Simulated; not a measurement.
# CuO3, revPBE0: a self-consistent calculation at fixed positions

Program: an electronic-structure code (development build), plane waves with its own PAW datasets. The cell is a known structure type with other elements put in, then strained and with its atoms displaced. It was generated, and needn't be a real material.

## Input

Lengths are in Å, energies in eV and positions fractional. Keys for the starting density, mixing and convergence are left out.

```yaml
crystal:
  lattice:
    - [2.66676, 0.017312, -0.008322]
    - [-1.318387, 2.334801, 0.005268]
    - [-0.027197, -1.55966, 5.538106]
  atoms:
    - { symbol: Cu, position: [0.542158, 0.956913, 0.508175], spin: 1.0 }
    - { symbol: O, position: [0.184541, 0.26087, 0.330577] }
    - { symbol: O, position: [0.89045, 0.730975, 0.636601] }
    - { symbol: O, position: [0.957264, 0.92912, 0.990518] }
kpoints:
  mp_grid: { grid: [8, 8, 3], shift: [0, 0, 0] }
magnetization:
  spin_polarized: true
scf:
  occupations: { method: fermi_dirac }
hamiltonian:
  pseudopotentials: { kind: paw }
  xc: revpbe0
basis:
  ecutwfc: 420
```

## Result

- Free energy: -8318.0303 eV per cell, -2079.5076 eV per atom (its zero depends on the PAW datasets)
- Energy extrapolated to zero smearing: -8318.0303 eV per cell
- Valence electrons: 37
- k-points at the start of the run: 98
- Spin: collinear
- Total spin moment of the cell: about 3.0 μB

Electrons near each atom are the smooth valence density's integral over a sphere (radii in Å: Cu 1.40, O 0.95). The spheres may overlap, only waves up to 11 Å⁻¹ are summed, and the values aren't ionic charges. The spin moments are the program's own, from other spheres that don't overlap.

| Atom | Electrons | Spin moment, μB |
|---|---|---|
| Cu 1 | 22.19 | 0.95 |
| O 2 | 5.77 | 0.06 |
| O 3 | 6.05 | 0.43 |
| O 4 | 5.13 | 1.26 |

Long-wave Fourier components of the smooth valence density, as its integral over the cell times exp(-iG·r), in electrons:

| h k l | d, Å | Re | Im |
|---|---|---|---|
| 0 0 1 | 5.539 | -18.0 | 0.56 |
| 0 0 2 | 2.769 | 14.9 | -1.52 |
| 0 1 -1 | 2.320 | -2.44 | -3.22 |
| 1 0 0 | 2.307 | -4.53 | 3.24 |
| 1 -1 0 | 2.285 | -2.58 | 4.36 |
| 0 1 0 | 2.256 | 14.2 | 4.77 |
| 1 0 -1 | 2.247 | 17.2 | -2.71 |
| 1 -1 1 | 2.218 | 14.0 | -7.10 |
| 0 1 -2 | 2.040 | 7.95 | 6.12 |
| 1 0 1 | 2.028 | 7.50 | -1.73 |
| 1 -1 -1 | 2.021 | 7.09 | -3.83 |
| 0 1 1 | 1.916 | -12.6 | -1.57 |
| 1 0 -2 | 1.913 | -12.9 | 4.50 |
| 1 -1 2 | 1.889 | -11.1 | 6.54 |

This state isn't known to be the ground state.
